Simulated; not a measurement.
# Ga3Rh3Sm3, a composed functional: a self-consistent calculation at fixed positions

Program: an electronic-structure code (development build), plane waves with its own PAW datasets. The cell is disordered. It was generated, and needn't be a real material.

## Input

Lengths are in Å, energies in eV and positions fractional. Keys for the starting density, mixing and convergence are left out.

```yaml
crystal:
  lattice:
    - [5.862611, 0.483793, -0.230026]
    - [-1.06076, 5.918208, 0.358908]
    - [-1.275525, -0.171062, 5.231499]
  atoms:
    - { symbol: Ga, position: [0.029447, 0.950929, 0.397894] }
    - { symbol: Ga, position: [0.365452, 0.178845, 0.359115] }
    - { symbol: Ga, position: [0.175689, 0.597201, 0.455281] }
    - { symbol: Rh, position: [0.858858, 0.309512, 0.264661] }
    - { symbol: Rh, position: [0.405769, 0.900923, 0.727248] }
    - { symbol: Rh, position: [0.445758, 0.279544, 0.937616] }
    - { symbol: Sm, position: [0.643499, 0.660167, 0.436958] }
    - { symbol: Sm, position: [0.091137, 0.584988, 0.930488] }
    - { symbol: Sm, position: [0.897692, 0.073061, 0.826927] }
kpoints:
  mp_grid: { grid: [3, 3, 4], shift: [0.5, 0.0, 0.5] }
magnetization:
  spin_polarized: false
scf:
  occupations: { method: fermi_dirac }
  lower_state_search: "off"
hamiltonian:
  pseudopotentials: { kind: paw }
  xc: { exchange: { rpbe: 0.33, pbe: 0.67 }, correlation: pbe }
basis:
  ecutwfc: 420
```

## Result

- Free energy: -55302.9290 eV per cell, -6144.7699 eV per atom (its zero depends on the PAW datasets)
- Energy extrapolated to zero smearing: -55301.8651 eV per cell
- Valence electrons: 138
- k-points at the start of the run: 18
- Spin: not polarised

Electrons near each atom are the smooth valence density's integral over a sphere (radii in Å: Ga 1.40, Rh 1.40, Sm 1.40). The spheres may overlap, only waves up to 11 Å⁻¹ are summed, and the values aren't ionic charges.

| Atom | Electrons |
|---|---|
| Ga 1 | 12.61 |
| Ga 2 | 12.17 |
| Ga 3 | 12.52 |
| Rh 4 | 16.37 |
| Rh 5 | 16.43 |
| Rh 6 | 16.20 |
| Sm 7 | 13.84 |
| Sm 8 | 13.93 |
| Sm 9 | 13.83 |

Long-wave Fourier components of the smooth valence density, as its integral over the cell times exp(-iG·r), in electrons:

| h k l | d, Å | Re | Im |
|---|---|---|---|
| 0 1 0 | 5.989 | 3.88 | -8.14 |
| 1 0 0 | 5.639 | 5.32 | -11.8 |
| 0 0 1 | 5.173 | -11.4 | -1.59 |
| 1 0 -1 | 4.463 | -9.63 | 12.7 |
| 1 -1 0 | 4.283 | -10.2 | -5.08 |
| 0 1 1 | 4.002 | -17.5 | -5.72 |
| 1 1 0 | 3.948 | 3.87 | 5.26 |
| 0 1 -1 | 3.833 | 8.29 | -33.3 |
| 1 -1 -1 | 3.768 | 0.05 | 6.64 |
| 1 1 -1 | 3.416 | 5.69 | 20.2 |
| 1 0 1 | 3.382 | 7.21 | -9.00 |
| 0 2 0 | 2.995 | -3.77 | -11.3 |
| 1 -1 1 | 2.971 | -15.3 | -8.38 |
| 1 1 1 | 2.919 | -7.30 | 14.2 |

This state isn't known to be the ground state.
